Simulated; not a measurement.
# O4Sr2Be, a composed functional: a self-consistent calculation at fixed positions

Program: an electronic-structure code (development build), plane waves with its own PAW datasets. The cell is a known structure type with other elements put in, then strained and with its atoms displaced. It was generated, and needn't be a real material.

## Input

Lengths are in Å, energies in eV and positions fractional. Keys for the starting density, mixing and convergence are left out.

```yaml
crystal:
  lattice:
    - [-0.020269, 3.749096, -0.005305]
    - [3.814676, -0.020269, 0.024599]
    - [1.856863, 1.873113, -6.192829]
  atoms:
    - { symbol: O, position: [0.033381, 0.520357, 0.004383] }
    - { symbol: O, position: [0.47388, 0.016602, 0.012967] }
    - { symbol: Sr, position: [0.418165, 0.406018, 0.27159] }
    - { symbol: Sr, position: [0.644992, 0.529538, 0.709108] }
    - { symbol: Be, position: [0.03154, 0.979316, 0.000866] }
    - { symbol: O, position: [0.134606, 0.140109, 0.678708] }
    - { symbol: O, position: [0.866077, 0.806723, 0.302731] }
kpoints:
  mp_grid: { grid: [5, 5, 3], shift: [0.5, 0.5, 0.0] }
magnetization:
  spin_polarized: false
scf:
  occupations: { method: fermi_dirac, width: 0.1261 }
  lower_state_search: "off"
hamiltonian:
  pseudopotentials: { kind: paw }
  xc: { exchange: r2scan, correlation: pbesol }
basis:
  ecutwfc: 500
```

## Result

- Free energy: -9501.4856 eV per cell, -1357.3551 eV per atom (its zero depends on the PAW datasets)
- Energy extrapolated to zero smearing: -9501.3010 eV per cell
- Valence electrons: 46
- k-points at the start of the run: 38
- Spin: not polarised

Electrons near each atom are the smooth valence density's integral over a sphere (radii in Å: O 0.95, Sr 1.40, Be 1.31). The spheres may overlap, only waves up to 11 Å⁻¹ are summed, and the values aren't ionic charges.

| Atom | Electrons |
|---|---|
| O 1 | 5.64 |
| O 2 | 5.68 |
| Sr 3 | 8.20 |
| Sr 4 | 8.18 |
| Be 5 | 2.95 |
| O 6 | 5.61 |
| O 7 | 5.62 |

Long-wave Fourier components of the smooth valence density, as its integral over the cell times exp(-iG·r), in electrons:

| h k l | d, Å | Re | Im |
|---|---|---|---|
| 0 0 1 | 6.202 | 5.35 | -1.07 |
| 0 1 0 | 3.659 | -4.71 | -1.11 |
| 0 1 1 | 3.633 | 4.59 | 0.78 |
| 1 0 1 | 3.591 | -0.62 | -0.69 |
| 1 0 0 | 3.586 | -1.08 | -0.36 |
| 0 0 2 | 3.101 | -5.88 | -2.89 |
| 0 1 -1 | 2.822 | -3.45 | 0.13 |
| 0 1 2 | 2.786 | 0.36 | 0.08 |
| 1 0 2 | 2.781 | -0.26 | -2.83 |
| 1 0 -1 | 2.773 | -1.32 | -3.14 |
| 1 -1 0 | 2.688 | 7.35 | -5.32 |
| 1 1 1 | 2.659 | 6.70 | 3.80 |
| 1 -1 1 | 2.476 | -11.0 | -0.22 |
| 1 -1 -1 | 2.457 | -11.9 | 0.67 |

This state isn't known to be the ground state.
